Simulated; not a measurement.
# Ba2Ag4, RPBE: a self-consistent calculation at fixed positions

Program: an electronic-structure code (development build), plane waves with its own PAW datasets. The cell is strained, with displaced atoms. It was generated, and needn't be a real material.

## Input

Lengths are in Å, energies in eV and positions fractional. Keys for the starting density, mixing and convergence are left out.

```yaml
crystal:
  lattice:
    - [-2.447323, 3.940005, 4.105191]
    - [4.865325, -0.002134, -0.015173]
    - [2.443856, 3.961765, -4.127971]
  atoms:
    - { symbol: Ba, position: [0.799164, 0.555964, 0.694435] }
    - { symbol: Ba, position: [0.224515, 0.476428, 0.251943] }
    - { symbol: Ag, position: [0.577198, 0.135032, 0.314094] }
    - { symbol: Ag, position: [0.224611, 0.163137, 0.850155] }
    - { symbol: Ag, position: [0.392874, 0.83598, 0.691095] }
    - { symbol: Ag, position: [0.749267, 0.778704, 0.143237] }
kpoints:
  mp_grid: { grid: [3, 4, 3], shift: [0.5, 0.0, 0.0] }
magnetization:
  spin_polarized: false
scf:
  occupations: { method: fermi_dirac }
  lower_state_search: "off"
hamiltonian:
  pseudopotentials: { kind: paw }
  xc: rpbe
basis:
  ecutwfc: 420
```

## Result

- Free energy: -42313.1987 eV per cell, -7052.1998 eV per atom (its zero depends on the PAW datasets)
- Energy extrapolated to zero smearing: -42313.1613 eV per cell
- Valence electrons: 96
- k-points at the start of the run: 19
- Spin: not polarised

Electrons near each atom are the smooth valence density's integral over a sphere (radii in Å: Ba 1.40, Ag 1.40). The spheres may overlap, only waves up to 11 Å⁻¹ are summed, and the values aren't ionic charges.

| Atom | Electrons |
|---|---|
| Ba 1 | 7.41 |
| Ba 2 | 7.43 |
| Ag 3 | 18.22 |
| Ag 4 | 18.08 |
| Ag 5 | 18.21 |
| Ag 6 | 18.09 |

Long-wave Fourier components of the smooth valence density, as the integral over the cell of the density times exp(-iG·r), in electrons:

| h k l | d, Å | Re | Im |
|---|---|---|---|
| 0 0 1 | 5.712 | 5.20 | 0.20 |
| 1 0 0 | 5.679 | -22.2 | -2.69 |
| 1 -1 -1 | 4.198 | 20.9 | 0.59 |
| 0 1 0 | 4.175 | 18.1 | 4.67 |
| 1 -1 0 | 4.145 | 0.76 | -3.01 |
| 0 1 1 | 4.141 | -1.56 | 3.65 |
| 1 0 -1 | 4.109 | -18.8 | -4.38 |
| 1 0 1 | 3.951 | 39.1 | 3.51 |
| 1 -1 -2 | 2.929 | -0.42 | 1.56 |
| 2 -1 -1 | 2.921 | -28.9 | 0.94 |
| 0 1 -1 | 2.915 | 2.55 | -1.46 |
| 1 1 0 | 2.905 | -25.7 | -5.58 |
| 0 1 2 | 2.880 | 28.8 | 6.05 |
| 1 -1 1 | 2.875 | 26.4 | -0.39 |

This state isn't known to be the ground state.
